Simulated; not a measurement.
# Ni8Si8Sr4, a composed functional: a self-consistent calculation at fixed positions

Program: an electronic-structure code (development build), plane waves with its own PAW datasets. The cell is disordered. It was generated, and needn't be a real material.

## Input

Lengths are in Å, energies in eV and positions fractional. Keys for the starting density, mixing and convergence are left out.

```yaml
crystal:
  lattice:
    - [8.259734, 0.182913, -1.36494]
    - [0.747854, 6.823534, -0.685979]
    - [-0.815566, -1.330387, 6.459415]
  atoms:
    - { symbol: Ni, position: [0.169643, 0.932876, 0.461804] }
    - { symbol: Ni, position: [0.385887, 0.677679, 0.527146] }
    - { symbol: Ni, position: [0.982011, 0.522299, 0.214176] }
    - { symbol: Ni, position: [0.589862, 0.195367, 0.983283] }
    - { symbol: Ni, position: [0.452332, 0.541917, 0.896632] }
    - { symbol: Ni, position: [0.693994, 0.714656, 0.16407] }
    - { symbol: Ni, position: [0.838304, 0.60239, 0.877262] }
    - { symbol: Ni, position: [0.914316, 0.913101, 0.182876] }
    - { symbol: Si, position: [0.632504, 0.472744, 0.558312] }
    - { symbol: Si, position: [0.440129, 0.430357, 0.214837] }
    - { symbol: Si, position: [0.880237, 0.436605, 0.468585] }
    - { symbol: Si, position: [0.90119, 0.128131, 0.533891] }
    - { symbol: Si, position: [0.196067, 0.641088, 0.126506] }
    - { symbol: Si, position: [0.714259, 0.946459, 0.578444] }
    - { symbol: Si, position: [0.451284, 0.015691, 0.630657] }
    - { symbol: Si, position: [0.863395, 0.098985, 0.927408] }
    - { symbol: Sr, position: [0.393195, 0.94227, 0.178333] }
    - { symbol: Sr, position: [0.156046, 0.242513, 0.911048] }
    - { symbol: Sr, position: [0.067354, 0.766422, 0.744105] }
    - { symbol: Sr, position: [0.232439, 0.330873, 0.492835] }
kpoints:
  mp_grid: { grid: [3, 3, 3], shift: [0.5, 0.5, 0.5] }
magnetization:
  spin_polarized: false
scf:
  occupations: { method: methfessel_paxton, width: 0.0213 }
  lower_state_search: "off"
hamiltonian:
  pseudopotentials: { kind: paw }
  xc:
    exchange: { pbe: { weight: 1.0, kappa: 0.741, mu: 0.1154 } }
    correlation: lyp
basis:
  ecutwfc: 420
```

## Result

- Free energy: -65228.2585 eV per cell, -3261.4129 eV per atom (its zero depends on the PAW datasets)
- Energy extrapolated to zero smearing: -65228.2583 eV per cell
- Valence electrons: 216
- k-points at the start of the run: 14
- Spin: not polarised

Electrons near each atom are the smooth valence density's integral over a sphere (radii in Å: Ni 1.38, Si 1.40, Sr 1.40). The spheres may overlap, only waves up to 11 Å⁻¹ are summed, and the values aren't ionic charges.

| Atom | Electrons |
|---|---|
| Ni 1 | 17.85 |
| Ni 2 | 17.88 |
| Ni 3 | 17.74 |
| Ni 4 | 17.56 |
| Ni 5 | 17.47 |
| Ni 6 | 17.48 |
| Ni 7 | 17.61 |
| Ni 8 | 17.72 |
| Si 9 | 3.46 |
| Si 10 | 3.64 |
| Si 11 | 3.60 |
| Si 12 | 3.65 |
| Si 13 | 3.60 |
| Si 14 | 3.54 |
| Si 15 | 3.60 |
| Si 16 | 3.47 |
| Sr 17 | 8.29 |
| Sr 18 | 8.39 |
| Sr 19 | 8.33 |
| Sr 20 | 8.29 |

Long-wave Fourier components of the smooth valence density, as its integral over the cell times exp(-iG·r), in electrons:

| h k l | d, Å | Re | Im |
|---|---|---|---|
| 1 0 0 | 8.013 | 5.50 | 1.57 |
| 0 1 0 | 6.550 | -17.3 | 40.1 |
| 0 0 1 | 6.114 | 22.6 | -17.8 |
| 1 0 -1 | 5.595 | -17.8 | 62.9 |
| 0 1 -1 | 5.270 | -32.3 | 4.15 |
| 1 1 0 | 5.235 | 2.94 | 0.99 |
| 1 1 -1 | 5.076 | -26.0 | 3.71 |
| 1 -1 0 | 4.922 | 16.5 | -16.7 |
| 1 0 1 | 4.356 | 2.70 | 24.5 |
| 2 0 0 | 4.007 | 14.1 | 16.3 |
| 0 1 1 | 3.950 | -3.39 | -24.2 |
| 1 -1 1 | 3.942 | 10.8 | -14.3 |
| 2 0 -1 | 3.827 | 20.2 | 3.64 |
| 1 -1 -1 | 3.735 | 10.1 | -12.1 |

This state isn't known to be the ground state.
